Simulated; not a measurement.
# Cu2Br6Cs2, PBE: a self-consistent calculation at fixed positions

Program: an electronic-structure code (development build), plane waves with its own PAW datasets. The cell is a known structure type with other elements put in, at an estimated volume. It was generated, and needn't be a real material.

## Input

Lengths are in Å, energies in eV and positions fractional. Keys for the starting density, mixing and convergence are left out.

```yaml
crystal:
  lattice:
    - [0.0, 7.726796, 0.0]
    - [7.726796, 0.0, 0.0]
    - [3.863398, 3.863398, -5.630338]
  atoms:
    - { symbol: Cu, position: [0.0, 0.0, 0.0] }
    - { symbol: Cu, position: [0.5, 0.5, 0.0] }
    - { symbol: Br, position: [0.222, 0.222, 0.0] }
    - { symbol: Br, position: [0.222, 0.778, 0.0] }
    - { symbol: Br, position: [0.778, 0.778, 0.0] }
    - { symbol: Br, position: [0.778, 0.222, 0.0] }
    - { symbol: Br, position: [0.7122, 0.7122, 0.5756] }
    - { symbol: Br, position: [0.2878, 0.2878, 0.4244] }
    - { symbol: Cs, position: [0.75, 0.25, 0.5] }
    - { symbol: Cs, position: [0.25, 0.75, 0.5] }
kpoints:
  mp_grid: { grid: [3, 3, 3], shift: [0.0, 0.0, 0.5] }
magnetization:
  spin_polarized: false
scf:
  occupations: { method: gaussian, width: 0.2639 }
  lower_state_search: "off"
hamiltonian:
  pseudopotentials: { kind: paw }
  xc: pbe
basis:
  ecutwfc: 420
```

## Result

- Free energy: -41300.3348 eV per cell, -4130.0335 eV per atom (its zero depends on the PAW datasets)
- Energy extrapolated to zero smearing: -41300.3012 eV per cell
- Valence electrons: 98
- k-points at the start of the run: 6
- Spin: not polarised

Electrons near each atom are the smooth valence density's integral over a sphere (radii in Å: Cu 1.40, Br 1.40, Cs 1.40). The spheres may overlap, only waves up to 11 Å⁻¹ are summed, and the values aren't ionic charges.

| Atom | Electrons |
|---|---|
| Cu 1 | 18.41 |
| Cu 2 | 18.20 |
| Br 3 | 6.04 |
| Br 4 | 6.04 |
| Br 5 | 6.04 |
| Br 6 | 6.04 |
| Br 7 | 6.07 |
| Br 8 | 6.07 |
| Cs 9 | 6.68 |
| Cs 10 | 6.68 |

Long-wave Fourier components of the smooth valence density, as the integral over the cell of the density times exp(-iG·r), in electrons:

| h k l | d, Å | Re | Im |
|---|---|---|---|
| 0 1 0 | 6.371 | 1.30 | 0.00 |
| 1 0 0 | 6.371 | 1.30 | 0.00 |
| 0 1 1 | 6.371 | 1.30 | 0.00 |
| 1 0 1 | 6.371 | 1.30 | 0.00 |
| 0 0 1 | 5.630 | 34.1 | 0.00 |
| 1 1 1 | 5.464 | 33.6 | 0.00 |
| 1 -1 0 | 5.464 | 33.6 | 0.00 |
| 1 1 0 | 3.921 | 33.9 | 0.00 |
| 1 -1 1 | 3.921 | 33.9 | 0.00 |
| 1 -1 -1 | 3.921 | 33.9 | 0.00 |
| 1 1 2 | 3.921 | 33.9 | 0.00 |
| 0 2 1 | 3.863 | 33.4 | 0.00 |
| 2 0 1 | 3.863 | 33.4 | 0.00 |
| 0 1 -1 | 3.376 | 7.08 | 0.00 |

This state isn't known to be the ground state.
